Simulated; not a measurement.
# Br2Li2O4H8, PBE: a self-consistent calculation at fixed positions

Program: an electronic-structure code (development build), plane waves with its own PAW datasets. The cell is strained, with displaced atoms. It was generated, and needn't be a real material.

## Input

Lengths are in Å, energies in eV and positions fractional. Keys for the starting density, mixing and convergence are left out.

```yaml
crystal:
  lattice:
    - [5.240881, 0.005368, -0.012457]
    - [2.622315, 5.666287, -0.021692]
    - [0.866037, 2.626159, 5.632532]
  atoms:
    - { symbol: Br, position: [0.255304, 0.127304, 0.233359] }
    - { symbol: Br, position: [0.750758, 0.873499, 0.766287] }
    - { symbol: Li, position: [0.306697, 0.378071, 0.482076] }
    - { symbol: Li, position: [0.690729, 0.6236, 0.512902] }
    - { symbol: O, position: [0.985959, 0.723959, 0.296564] }
    - { symbol: O, position: [0.012441, 0.279746, 0.705488] }
    - { symbol: O, position: [0.615926, 0.474982, 0.294871] }
    - { symbol: O, position: [0.385899, 0.518714, 0.710487] }
    - { symbol: H, position: [0.974163, 0.86406, 0.316594] }
    - { symbol: H, position: [0.021331, 0.138119, 0.684621] }
    - { symbol: H, position: [0.806212, 0.374704, 0.300121] }
    - { symbol: H, position: [0.189394, 0.634883, 0.697593] }
    - { symbol: H, position: [0.586275, 0.62083, 0.140197] }
    - { symbol: H, position: [0.421275, 0.374452, 0.863557] }
    - { symbol: H, position: [0.968124, 0.781419, 0.129497] }
    - { symbol: H, position: [0.027871, 0.222561, 0.874543] }
kpoints:
  mp_grid: { grid: [4, 4, 3], shift: [0.5, 0.0, 0.0] }
magnetization:
  spin_polarized: false
scf:
  occupations: { method: fermi_dirac }
  lower_state_search: "off"
hamiltonian:
  pseudopotentials: { kind: paw }
  xc: pbe
basis:
  ecutwfc: 420
```

## Result

- Free energy: -8380.7005 eV per cell, -523.7938 eV per atom (its zero depends on the PAW datasets)
- Energy extrapolated to zero smearing: -8380.7005 eV per cell
- Valence electrons: 52
- k-points at the start of the run: 24
- Spin: not polarised

Electrons near each atom are the smooth valence density's integral over a sphere (radii in Å: Br 1.40, Li 1.40, O 0.95, H 0.66). The spheres may overlap, only waves up to 11 Å⁻¹ are summed, and the values aren't ionic charges.

| Atom | Electrons |
|---|---|
| Br 1 | 6.12 |
| Br 2 | 6.12 |
| Li 3 | 3.19 |
| Li 4 | 3.19 |
| O 5 | 6.10 |
| O 6 | 6.07 |
| O 7 | 6.06 |
| O 8 | 6.04 |
| H 9 | 1.21 |
| H 10 | 1.15 |
| H 11 | 1.18 |
| H 12 | 1.06 |
| H 13 | 1.03 |
| H 14 | 1.06 |
| H 15 | 1.09 |
| H 16 | 1.06 |

Long-wave Fourier components of the smooth valence density, as its integral over the cell times exp(-iG·r), in electrons:

| h k l | d, Å | Re | Im |
|---|---|---|---|
| 0 0 1 | 5.642 | -8.90 | -0.02 |
| 0 1 0 | 5.140 | -9.77 | -0.19 |
| 0 1 1 | 4.981 | 9.92 | -0.18 |
| 1 0 0 | 4.746 | 2.84 | 0.16 |
| 1 1 0 | 4.517 | -0.94 | 0.28 |
| 1 1 1 | 4.236 | -2.66 | 0.09 |
| 1 0 -1 | 3.739 | -0.56 | -0.26 |
| 1 0 1 | 3.534 | 1.20 | -0.01 |
| 0 1 -1 | 3.191 | 1.65 | 0.05 |
| 1 1 -1 | 3.084 | -0.26 | -0.04 |
| 0 1 2 | 3.077 | -0.56 | -0.12 |
| 1 2 1 | 3.056 | 2.60 | 0.09 |
| 1 -1 -1 | 2.966 | 17.1 | 0.14 |
| 1 -1 0 | 2.943 | 13.5 | -0.25 |

This state isn't known to be the ground state.
